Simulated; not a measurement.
# PdTe, a composed functional: a self-consistent calculation at fixed positions

Program: an electronic-structure code (development build), plane waves with its own PAW datasets. The cell is a known structure type with other elements put in, at an estimated volume. It was generated, and needn't be a real material.

## Input

Lengths are in Å, energies in eV and positions fractional. Keys for the starting density, mixing and convergence are left out.

```yaml
crystal:
  lattice:
    - [0.0, 2.88, 2.88]
    - [2.88, 0.0, 2.88]
    - [2.88, 2.88, 0.0]
  atoms:
    - { symbol: Pd, position: [0.0, 0.0, 0.0] }
    - { symbol: Te, position: [0.25, 0.25, 0.25] }
kpoints:
  mp_grid: { grid: [3, 3, 3], shift: [0, 0, 0] }
magnetization:
  spin_polarized: false
scf:
  occupations: { method: fermi_dirac }
hamiltonian:
  pseudopotentials: { kind: paw }
  xc: { exchange: pbe, correlation: pbe, exx: { coeff: 0.41 } }
basis:
  ecutwfc: 420
```

## Result

The hybrid ran on the mesh above. Its free energy and density were then corrected to a 5×5×5 mesh, by adding the change that a PBE run showed between the two meshes.

- Free energy: -13961.8506 eV per cell, -6980.9253 eV per atom (its zero depends on the PAW datasets)
- Valence electrons: 34
- k-points at the start of the run: 4
- Spin: not polarised

Electrons near each atom are the smooth valence density's integral over a sphere (radii in Å: Pd 1.40, Te 1.40). The spheres may overlap, only waves up to 11 Å⁻¹ are summed, and the values aren't ionic charges.

| Atom | Electrons |
|---|---|
| Pd 1 | 17.70 |
| Te 2 | 14.29 |

Long-wave Fourier components of the smooth valence density, as its integral over the cell times exp(-iG·r), in electrons:

| h k l | d, Å | Re | Im |
|---|---|---|---|
| 0 1 0 | 3.325 | 12.6 | -10.1 |
| 1 0 0 | 3.325 | 12.6 | -10.1 |
| 1 1 1 | 3.325 | 12.6 | 10.1 |
| 0 0 1 | 3.325 | 12.6 | -10.1 |
| 0 1 1 | 2.880 | 2.29 | 0.00 |
| 1 0 1 | 2.880 | 2.29 | 0.00 |
| 1 1 0 | 2.880 | 2.29 | 0.00 |
| 1 1 2 | 2.037 | 13.8 | 0.00 |
| 1 2 1 | 2.037 | 13.8 | 0.00 |
| 1 -1 0 | 2.037 | 13.8 | 0.00 |
| 2 1 1 | 2.037 | 13.8 | 0.00 |
| 0 1 -1 | 2.037 | 13.8 | 0.00 |
| 1 0 -1 | 2.037 | 13.8 | 0.00 |
| 0 1 2 | 1.737 | 5.79 | 4.87 |

A later search on this cell and these settings reached a state 36 meV per atom lower, so the state above isn't the ground state.
